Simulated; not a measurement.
# F6CrHg, RPBE with spin-orbit coupling: a self-consistent calculation at fixed positions

Program: an electronic-structure code (development build), plane waves with its own PAW datasets. The cell matches entry 1525284 of the Crystallography Open Database, at 1.034 times its volume per atom.

## Input

Lengths are in Å, energies in eV and positions fractional. Keys for the starting density, mixing and convergence are left out.

```yaml
crystal:
  lattice:
    - [5.185875, 0.0, 0.0]
    - [-2.592938, 4.491101, 0.0]
    - [0.0, -2.994064, 4.808665]
  atoms:
    - { symbol: F, position: [0.2385, 0.857, 0.7855] }
    - { symbol: F, position: [0.9285, 0.167, 0.7855] }
    - { symbol: F, position: [0.6185, 0.547, 0.7855] }
    - { symbol: F, position: [0.7615, 0.143, 0.2145] }
    - { symbol: F, position: [0.0715, 0.833, 0.2145] }
    - { symbol: F, position: [0.3815, 0.453, 0.2145] }
    - { symbol: Cr, position: [0.0, 0.0, 0.0], spin: 3, spin_axis: [0.0, -0.52856, 0.8489] }
    - { symbol: Hg, position: [0.5, 0.0, 0.5] }
kpoints:
  mp_grid: { grid: [4, 5, 4], shift: [0.0, 0.0, 0.0] }
magnetization:
  noncollinear: true
  spin_orbit: true
scf:
  occupations: { method: fermi_dirac, width: 0.0283 }
hamiltonian:
  pseudopotentials: { kind: paw_fr }
  xc: rpbe
basis:
  ecutwfc: 420
```

## Result

- Free energy: -22113.1504 eV per cell, -2764.1438 eV per atom (its zero depends on the PAW datasets)
- Energy extrapolated to zero smearing: -22113.1407 eV per cell
- Valence electrons: 76
- k-points at the start of the run: 42
- Spin: spinor wavefunctions
- Total spin moment of the cell: about (0.0, -0.1, 2.0) μB

Electrons near each atom are the smooth valence density's integral over a sphere (radii in Å: F 0.96, Cr 1.40, Hg 1.40). The spheres may overlap, only waves up to 11 Å⁻¹ are summed, and the values aren't ionic charges. The spin moments are the program's own, under a smooth weight round each atom that overlaps its neighbours', so an atom can show some of a neighbour's spin and they needn't add up to the total.

| Atom | Electrons | Spin moment (x, y, z), μB |
|---|---|---|
| F 1 | 6.68 | 0.00, -0.01, 0.10 |
| F 2 | 6.68 | 0.00, -0.01, 0.10 |
| F 3 | 6.68 | 0.00, -0.01, 0.10 |
| F 4 | 6.68 | 0.00, -0.01, 0.10 |
| F 5 | 6.68 | 0.00, -0.01, 0.10 |
| F 6 | 6.68 | 0.00, -0.01, 0.10 |
| Cr 7 | 14.17 | 0.02, -0.12, 1.91 |
| Hg 8 | 18.37 | 0.00, 0.00, -0.03 |

Long-wave Fourier components of the smooth valence density, as its integral over the cell times exp(-iG·r), in electrons:

| h k l | d, Å | Re | Im |
|---|---|---|---|
| 0 0 1 | 4.809 | 3.71 | 0.00 |
| 1 -1 0 | 4.288 | -1.58 | 0.00 |
| 1 0 0 | 4.288 | -1.58 | 0.00 |
| 0 1 -1 | 4.288 | -1.58 | 0.00 |
| 0 1 0 | 3.812 | 26.8 | 0.00 |
| 1 -1 1 | 3.812 | 26.8 | 0.00 |
| 1 0 -1 | 3.812 | 26.8 | 0.00 |
| 1 -1 -1 | 2.812 | 19.9 | 0.00 |
| 1 0 1 | 2.812 | 19.9 | 0.00 |
| 0 1 -2 | 2.812 | 19.9 | 0.00 |
| 1 -2 1 | 2.593 | 4.63 | 0.00 |
| 1 1 -1 | 2.593 | 4.63 | 0.00 |
| 2 -1 0 | 2.593 | 4.63 | 0.00 |
| 0 1 1 | 2.427 | -4.00 | 0.00 |

This state isn't known to be the ground state.
